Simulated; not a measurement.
# Co2LiF6Ag3, r2SCAN: a self-consistent calculation at fixed positions

Program: an electronic-structure code (development build), plane waves with its own PAW datasets. The cell is a known structure type with other elements put in, then strained and with its atoms displaced. It was generated, and needn't be a real material.

## Input

Lengths are in Å, energies in eV and positions fractional. Keys for the starting density, mixing and convergence are left out.

```yaml
crystal:
  lattice:
    - [2.80856, 4.826875, 0.010571]
    - [2.799527, -4.821657, -0.020457]
    - [1.920645, -0.019414, -6.63548]
  atoms:
    - { symbol: Co, position: [0.333564, 0.665726, 0.006855] }
    - { symbol: Co, position: [0.676521, 0.343721, 0.99893] }
    - { symbol: Li, position: [0.989969, 0.997534, 0.996388] }
    - { symbol: F, position: [0.41366, 0.416956, 0.804263] }
    - { symbol: F, position: [0.589628, 0.590512, 0.189672] }
    - { symbol: F, position: [0.720645, 0.055442, 0.83706] }
    - { symbol: F, position: [0.940063, 0.274334, 0.16354] }
    - { symbol: F, position: [0.269362, 0.934957, 0.167033] }
    - { symbol: F, position: [0.066261, 0.731766, 0.833942] }
    - { symbol: Ag, position: [0.825288, 0.164712, 0.501378] }
    - { symbol: Ag, position: [0.173064, 0.836204, 0.502108] }
    - { symbol: Ag, position: [0.503453, 0.50118, 0.493592] }
kpoints:
  mp_grid: { grid: [4, 4, 3], shift: [0.5, 0.5, 0.5] }
magnetization:
  spin_polarized: false
scf:
  occupations: { method: cold, width: 0.1034 }
  lower_state_search: "off"
hamiltonian:
  pseudopotentials: { kind: paw }
  xc: r2scan
basis:
  ecutwfc: 500
```

## Result

- Free energy: -38134.8190 eV per cell, -3177.9016 eV per atom (its zero depends on the PAW datasets)
- Energy extrapolated to zero smearing: -38134.8055 eV per cell
- Valence electrons: 136
- k-points at the start of the run: 24
- Spin: not polarised

Electrons near each atom are the smooth valence density's integral over a sphere (radii in Å: Co 1.39, Li 1.40, F 0.96, Ag 1.40). The spheres may overlap, only waves up to 11 Å⁻¹ are summed, and the values aren't ionic charges.

| Atom | Electrons |
|---|---|
| Co 1 | 16.10 |
| Co 2 | 16.05 |
| Li 3 | 2.77 |
| F 4 | 6.70 |
| F 5 | 6.72 |
| F 6 | 6.70 |
| F 7 | 6.71 |
| F 8 | 6.70 |
| F 9 | 6.70 |
| Ag 10 | 17.90 |
| Ag 11 | 17.91 |
| Ag 12 | 18.09 |

Long-wave Fourier components of the smooth valence density, as its integral over the cell times exp(-iG·r), in electrons:

| h k l | d, Å | Re | Im |
|---|---|---|---|
| 0 0 1 | 6.632 | 0.47 | -0.76 |
| 1 -1 0 | 4.824 | -13.4 | -0.07 |
| 1 0 0 | 4.709 | -13.9 | 0.81 |
| 0 1 0 | 4.694 | -13.6 | 1.20 |
| 0 1 1 | 4.375 | -12.3 | 1.79 |
| 1 0 1 | 4.370 | -9.96 | 0.93 |
| 1 -1 -1 | 3.913 | -13.5 | 1.06 |
| 1 -1 1 | 3.889 | -12.3 | 0.32 |
| 1 0 -1 | 3.465 | -7.62 | -0.18 |
| 0 1 -1 | 3.451 | -11.2 | -0.38 |
| 0 0 2 | 3.316 | 49.0 | -0.63 |
| 0 1 2 | 3.092 | -9.40 | -0.17 |
| 1 0 2 | 3.084 | -11.4 | 0.41 |
| 1 1 1 | 2.780 | -31.9 | -1.71 |

This state isn't known to be the ground state.
